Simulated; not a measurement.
# FY2, r2SCAN: a self-consistent calculation at fixed positions

Program: an electronic-structure code (development build), plane waves with its own PAW datasets. The cell is a known structure type with other elements put in, at an estimated volume. It was generated, and needn't be a real material.

## Input

Lengths are in Å, energies in eV and positions fractional. Keys for the starting density, mixing and convergence are left out.

```yaml
crystal:
  lattice:
    - [1.851373, 3.206668, 0.0]
    - [-1.851373, 3.206668, 0.0]
    - [0.0, -2.137778, 6.116694]
  atoms:
    - { symbol: F, position: [0.0, 0.0, 0.0] }
    - { symbol: "Y", position: [0.25793, 0.25793, 0.77379] }
    - { symbol: "Y", position: [0.74207, 0.74207, 0.22621] }
kpoints:
  mp_grid: { grid: [6, 6, 3], shift: [0.5, 0.5, 0.0] }
magnetization:
  spin_polarized: false
scf:
  occupations: { method: fermi_dirac, width: 0.0442 }
  lower_state_search: "off"
hamiltonian:
  pseudopotentials: { kind: paw }
  xc: r2scan
basis:
  ecutwfc: 500
```

## Result

- Free energy: -8530.9720 eV per cell, -2843.6573 eV per atom (its zero depends on the PAW datasets)
- Energy extrapolated to zero smearing: -8530.9672 eV per cell
- Valence electrons: 29
- k-points at the start of the run: 33
- Spin: not polarised

Electrons near each atom are the smooth valence density's integral over a sphere (radii in Å: F 0.96, Y 1.40). The spheres may overlap, only waves up to 11 Å⁻¹ are summed, and the values aren't ionic charges.

| Atom | Electrons |
|---|---|
| F 1 | 6.74 |
| Y 2 | 8.80 |
| Y 3 | 8.80 |

Long-wave Fourier components of the smooth valence density, as its integral over the cell times exp(-iG·r), in electrons:

| h k l | d, Å | Re | Im |
|---|---|---|---|
| 0 0 1 | 6.117 | 9.08 | 0.00 |
| 0 1 0 | 3.159 | 4.78 | 0.00 |
| 1 0 0 | 3.159 | 4.78 | 0.00 |
| 1 1 -1 | 3.159 | 4.78 | 0.00 |
| 0 0 2 | 3.058 | -4.66 | 0.00 |
| 0 1 -1 | 3.027 | -4.94 | 0.00 |
| 1 0 -1 | 3.027 | -4.94 | 0.00 |
| 1 1 0 | 3.027 | -4.94 | 0.00 |
| 0 1 1 | 2.628 | 13.7 | 0.00 |
| 1 0 1 | 2.628 | 13.7 | 0.00 |
| 1 1 -2 | 2.628 | 13.6 | 0.00 |
| 0 1 -2 | 2.415 | 2.85 | 0.00 |
| 1 0 -2 | 2.415 | 2.85 | 0.00 |
| 1 1 1 | 2.415 | 2.85 | 0.00 |

This state isn't known to be the ground state.
